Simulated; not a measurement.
# HfSi2Te2, PBE: a self-consistent calculation at fixed positions

Program: an electronic-structure code (development build), plane waves with its own PAW datasets. The cell is a crystal's, with a point defect. It was generated, and needn't be a real material.

## Input

Lengths are in Å, energies in eV and positions fractional. Keys for the starting density, mixing and convergence are left out.

```yaml
crystal:
  lattice:
    - [3.725269, -0.02164, 0.033254]
    - [-0.02164, 3.657733, -0.007477]
    - [0.088163, -0.019823, 9.939421]
  atoms:
    - { symbol: Hf, position: [0.996374, 0.489855, 0.220655] }
    - { symbol: Si, position: [0.011949, 0.02073, 0.995326] }
    - { symbol: Si, position: [0.504184, 0.517315, 0.002282] }
    - { symbol: Te, position: [0.981089, 0.516488, 0.648659] }
    - { symbol: Te, position: [0.498646, 0.008223, 0.360909] }
kpoints:
  mp_grid: { grid: [5, 5, 2], shift: [0.0, 0.0, 0.0] }
magnetization:
  spin_polarized: false
scf:
  occupations: { method: fermi_dirac }
  lower_state_search: "off"
hamiltonian:
  pseudopotentials: { kind: paw }
  xc: pbe
basis:
  ecutwfc: 420
```

## Result

- Free energy: -30952.6108 eV per cell, -6190.5222 eV per atom (its zero depends on the PAW datasets)
- Energy extrapolated to zero smearing: -30952.5338 eV per cell
- Valence electrons: 66
- k-points at the start of the run: 26
- Spin: not polarised

Electrons near each atom are the smooth valence density's integral over a sphere (radii in Å: Hf 1.40, Si 1.40, Te 1.40). The spheres may overlap, only waves up to 11 Å⁻¹ are summed, and the values aren't ionic charges.

| Atom | Electrons |
|---|---|
| Hf 1 | 23.90 |
| Si 2 | 3.18 |
| Si 3 | 3.19 |
| Te 4 | 13.79 |
| Te 5 | 14.18 |

Long-wave Fourier components of the smooth valence density, as its integral over the cell times exp(-iG·r), in electrons:

| h k l | d, Å | Re | Im |
|---|---|---|---|
| 0 0 1 | 9.938 | -6.99 | -23.8 |
| 0 0 2 | 4.969 | -21.5 | -7.55 |
| 1 0 0 | 3.725 | 19.4 | 1.57 |
| 0 1 0 | 3.658 | -19.2 | -0.74 |
| 1 0 1 | 3.508 | 3.45 | -2.72 |
| 1 0 -1 | 3.468 | 4.70 | 1.38 |
| 0 1 -1 | 3.437 | -1.56 | -2.72 |
| 0 1 1 | 3.428 | -6.47 | 1.62 |
| 0 0 3 | 3.313 | 11.2 | 13.9 |
| 1 0 2 | 3.006 | -15.9 | -25.0 |
| 1 0 -2 | 2.955 | -18.2 | 23.2 |
| 0 1 -2 | 2.951 | 15.9 | -23.3 |
| 0 1 2 | 2.940 | 17.9 | 24.8 |
| 1 -1 0 | 2.625 | -30.7 | -1.56 |

This state isn't known to be the ground state.
